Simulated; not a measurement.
# Ga4Pt4Mn4, PBE: a self-consistent calculation at fixed positions

Program: an electronic-structure code (development build), plane waves with its own PAW datasets. The cell is strained, with displaced atoms. It was generated, and needn't be a real material.

## Input

Lengths are in Å, energies in eV and positions fractional. Keys for the starting density, mixing and convergence are left out.

```yaml
crystal:
  lattice:
    - [6.036486, 3.734573, -0.008373]
    - [-2.064228, 3.824754, -0.078582]
    - [0.045227, -0.090792, 5.437567]
  atoms:
    - { symbol: Ga, position: [0.17037, 0.502819, 0.73773] }
    - { symbol: Ga, position: [0.658306, 0.003488, 0.743063] }
    - { symbol: Ga, position: [0.3327, 0.995893, 0.271032] }
    - { symbol: Ga, position: [0.832768, 0.489096, 0.230461] }
    - { symbol: Pt, position: [0.18102, 0.52754, 0.243825] }
    - { symbol: Pt, position: [0.663104, 0.039588, 0.243725] }
    - { symbol: Pt, position: [0.34402, 0.011377, 0.753995] }
    - { symbol: Pt, position: [0.836196, 0.508089, 0.748213] }
    - { symbol: Mn, position: [0.993679, 0.983697, 0.006394] }
    - { symbol: Mn, position: [0.508531, 0.508052, 0.980953] }
    - { symbol: Mn, position: [0.011412, 0.993417, 0.501039] }
    - { symbol: Mn, position: [0.488354, 0.485147, 0.504] }
kpoints:
  mp_grid: { grid: [3, 4, 4], shift: [0.0, 0.0, 0.0] }
magnetization:
  spin_polarized: false
scf:
  occupations: { method: fermi_dirac }
  lower_state_search: "off"
hamiltonian:
  pseudopotentials: { kind: paw }
  xc: pbe
basis:
  ecutwfc: 420
```

## Result

- Free energy: -80819.4964 eV per cell, -6734.9580 eV per atom (its zero depends on the PAW datasets)
- Energy extrapolated to zero smearing: -80819.1026 eV per cell
- Valence electrons: 184
- k-points at the start of the run: 26
- Spin: not polarised

Electrons near each atom are the smooth valence density's integral over a sphere (radii in Å: Ga 1.40, Pt 1.40, Mn 1.40). The spheres may overlap, only waves up to 11 Å⁻¹ are summed, and the values aren't ionic charges.

| Atom | Electrons |
|---|---|
| Ga 1 | 12.62 |
| Ga 2 | 12.74 |
| Ga 3 | 12.71 |
| Ga 4 | 12.53 |
| Pt 5 | 17.28 |
| Pt 6 | 17.26 |
| Pt 7 | 17.34 |
| Pt 8 | 17.23 |
| Mn 9 | 14.47 |
| Mn 10 | 14.57 |
| Mn 11 | 14.46 |
| Mn 12 | 14.60 |

Long-wave Fourier components of the smooth valence density, as the integral over the cell of the density times exp(-iG·r), in electrons:

| h k l | d, Å | Re | Im |
|---|---|---|---|
| 1 0 0 | 7.086 | -3.07 | -1.62 |
| 0 0 1 | 5.435 | -0.18 | 1.64 |
| 0 1 0 | 4.336 | -0.23 | -0.57 |
| 1 0 -1 | 4.314 | 1.70 | 7.32 |
| 1 0 1 | 4.311 | 0.22 | 3.08 |
| 1 1 0 | 3.800 | 5.08 | 5.59 |
| 1 -1 0 | 3.605 | -3.56 | -5.11 |
| 2 0 0 | 3.543 | 1.73 | 1.41 |
| 0 1 -1 | 3.452 | -0.70 | 3.97 |
| 0 1 1 | 3.331 | -2.72 | 0.27 |
| 1 1 -1 | 3.163 | -7.55 | 5.51 |
| 1 1 1 | 3.068 | 7.38 | -7.81 |
| 1 -1 1 | 3.047 | 5.08 | 5.15 |
| 2 0 -1 | 2.969 | 5.88 | -4.50 |

This state isn't known to be the ground state. Spin polarisation was switched off, and a magnetic state may lie much lower.
